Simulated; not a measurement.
# Sb2Cd2S4Br2, r2SCAN: a self-consistent calculation at fixed positions

Program: an electronic-structure code (development build), plane waves with its own PAW datasets. The cell is a crystal's, with a point defect. It was generated, and needn't be a real material.

## Input

Lengths are in Å, energies in eV and positions fractional. Keys for the starting density, mixing and convergence are left out.

```yaml
crystal:
  lattice:
    - [0.010932, 3.909149, 0.003315]
    - [6.429861, -1.936584, 0.008643]
    - [0.170795, -0.007626, -9.581793]
  atoms:
    - { symbol: Sb, position: [0.285372, 0.565053, 0.30793] }
    - { symbol: Sb, position: [0.725944, 0.422788, 0.694888] }
    - { symbol: Cd, position: [0.996936, 0.994624, 0.998884] }
    - { symbol: Cd, position: [0.001799, 0.000716, 0.497693] }
    - { symbol: S, position: [0.374216, 0.726707, 0.927869] }
    - { symbol: Br, position: [0.647428, 0.274083, 0.081008] }
    - { symbol: S, position: [0.351352, 0.701825, 0.547861] }
    - { symbol: S, position: [0.656095, 0.286272, 0.446697] }
    - { symbol: Br, position: [0.926531, 0.834296, 0.268594] }
    - { symbol: S, position: [0.066267, 0.173337, 0.731295] }
kpoints:
  mp_grid: { grid: [5, 3, 2], shift: [0.0, 0.5, 0.0] }
magnetization:
  spin_polarized: false
scf:
  occupations: { method: fermi_dirac }
  lower_state_search: "off"
hamiltonian:
  pseudopotentials: { kind: paw }
  xc: r2scan
basis:
  ecutwfc: 500
```

## Result

- Free energy: -38746.7091 eV per cell, -3874.6709 eV per atom (its zero depends on the PAW datasets)
- Energy extrapolated to zero smearing: -38746.6857 eV per cell
- Valence electrons: 108
- k-points at the start of the run: 16
- Spin: not polarised

Electrons near each atom are the smooth valence density's integral over a sphere (radii in Å: Sb 1.40, Cd 1.40, S 1.32, Br 1.40). The spheres may overlap, only waves up to 11 Å⁻¹ are summed, and the values aren't ionic charges.

| Atom | Electrons |
|---|---|
| Sb 1 | 12.93 |
| Sb 2 | 12.92 |
| Cd 3 | 18.60 |
| Cd 4 | 18.75 |
| S 5 | 5.14 |
| Br 6 | 6.10 |
| S 7 | 5.34 |
| S 8 | 5.33 |
| Br 9 | 6.31 |
| S 10 | 5.40 |

Long-wave Fourier components of the smooth valence density, as the integral over the cell of the density times exp(-iG·r), in electrons:

| h k l | d, Å | Re | Im |
|---|---|---|---|
| 0 0 1 | 9.582 | -10.8 | -1.65 |
| 0 1 0 | 6.434 | 13.6 | -0.60 |
| 0 1 1 | 5.382 | 18.9 | 0.27 |
| 0 1 -1 | 5.302 | -2.78 | 0.79 |
| 0 0 2 | 4.791 | 19.4 | 0.63 |
| 0 1 2 | 3.873 | 29.5 | 1.68 |
| 0 1 -2 | 3.813 | 48.6 | 0.65 |
| 1 0 0 | 3.746 | 24.2 | 1.24 |
| 1 -1 0 | 3.735 | 21.6 | 0.51 |
| 1 0 1 | 3.493 | -11.0 | 1.32 |
| 1 -1 -1 | 3.487 | -8.76 | 0.70 |
| 1 0 -1 | 3.485 | 11.1 | 0.47 |
| 1 -1 1 | 3.472 | 10.7 | -1.81 |
| 0 2 0 | 3.217 | 25.3 | 1.83 |

This state isn't known to be the ground state.
